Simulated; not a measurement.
# Nb3Si6, r2SCAN: a self-consistent calculation at fixed positions

Program: an electronic-structure code (development build), plane waves with its own PAW datasets. The cell is a known structure type with other elements put in, then strained and with its atoms displaced. It was generated, and needn't be a real material.

## Input

Lengths are in Å, energies in eV and positions fractional. Keys for the starting density, mixing and convergence are left out.

```yaml
crystal:
  lattice:
    - [4.705438, -0.022675, -0.049737]
    - [-2.372356, 4.087313, 0.010212]
    - [-0.068306, -0.023243, 6.575462]
  atoms:
    - { symbol: Nb, position: [0.531649, 0.050892, 0.972328] }
    - { symbol: Nb, position: [0.50655, 0.491661, 0.682971] }
    - { symbol: Nb, position: [0.988968, 0.508631, 0.330526] }
    - { symbol: Si, position: [0.153057, 0.235844, 0.967888] }
    - { symbol: Si, position: [0.834819, 0.219788, 0.667028] }
    - { symbol: Si, position: [0.744953, 0.925204, 0.35952] }
    - { symbol: Si, position: [0.878688, 0.706012, 0.981029] }
    - { symbol: Si, position: [0.108734, 0.759463, 0.673899] }
    - { symbol: Si, position: [0.290068, 0.155097, 0.324198] }
kpoints:
  mp_grid: { grid: [5, 5, 3], shift: [0.5, 0.0, 0.0] }
magnetization:
  spin_polarized: false
scf:
  occupations: { method: fermi_dirac }
  lower_state_search: "off"
hamiltonian:
  pseudopotentials: { kind: paw }
  xc: r2scan
basis:
  ecutwfc: 500
```

## Result

- Free energy: -17525.5486 eV per cell, -1947.2832 eV per atom (its zero depends on the PAW datasets)
- Energy extrapolated to zero smearing: -17525.4971 eV per cell
- Valence electrons: 63
- k-points at the start of the run: 38
- Spin: not polarised

Electrons near each atom are the smooth valence density's integral over a sphere (radii in Å: Nb 1.40, Si 1.40). The spheres may overlap, only waves up to 11 Å⁻¹ are summed, and the values aren't ionic charges.

| Atom | Electrons |
|---|---|
| Nb 1 | 11.83 |
| Nb 2 | 11.88 |
| Nb 3 | 11.74 |
| Si 4 | 4.18 |
| Si 5 | 4.26 |
| Si 6 | 3.82 |
| Si 7 | 4.11 |
| Si 8 | 4.12 |
| Si 9 | 3.74 |

Long-wave Fourier components of the smooth valence density, as its integral over the cell times exp(-iG·r), in electrons:

| h k l | d, Å | Re | Im |
|---|---|---|---|
| 0 0 1 | 6.574 | 0.84 | 3.66 |
| 1 -1 0 | 4.092 | -6.68 | -3.89 |
| 0 1 0 | 4.076 | -6.39 | -3.65 |
| 1 0 0 | 4.058 | -4.15 | 3.07 |
| 1 -1 -1 | 3.497 | -5.26 | -11.0 |
| 1 0 -1 | 3.487 | -6.62 | 13.5 |
| 0 1 -1 | 3.475 | 12.1 | -1.79 |
| 0 1 1 | 3.453 | 13.4 | -2.89 |
| 1 -1 1 | 3.451 | -4.61 | 8.67 |
| 1 0 1 | 3.420 | -7.36 | -12.6 |
| 0 0 2 | 3.287 | -1.92 | 4.44 |
| 1 0 -2 | 2.582 | -3.55 | -5.78 |
| 1 -1 -2 | 2.581 | -5.27 | 9.26 |
| 0 1 -2 | 2.568 | 10.9 | -3.43 |

This state isn't known to be the ground state.
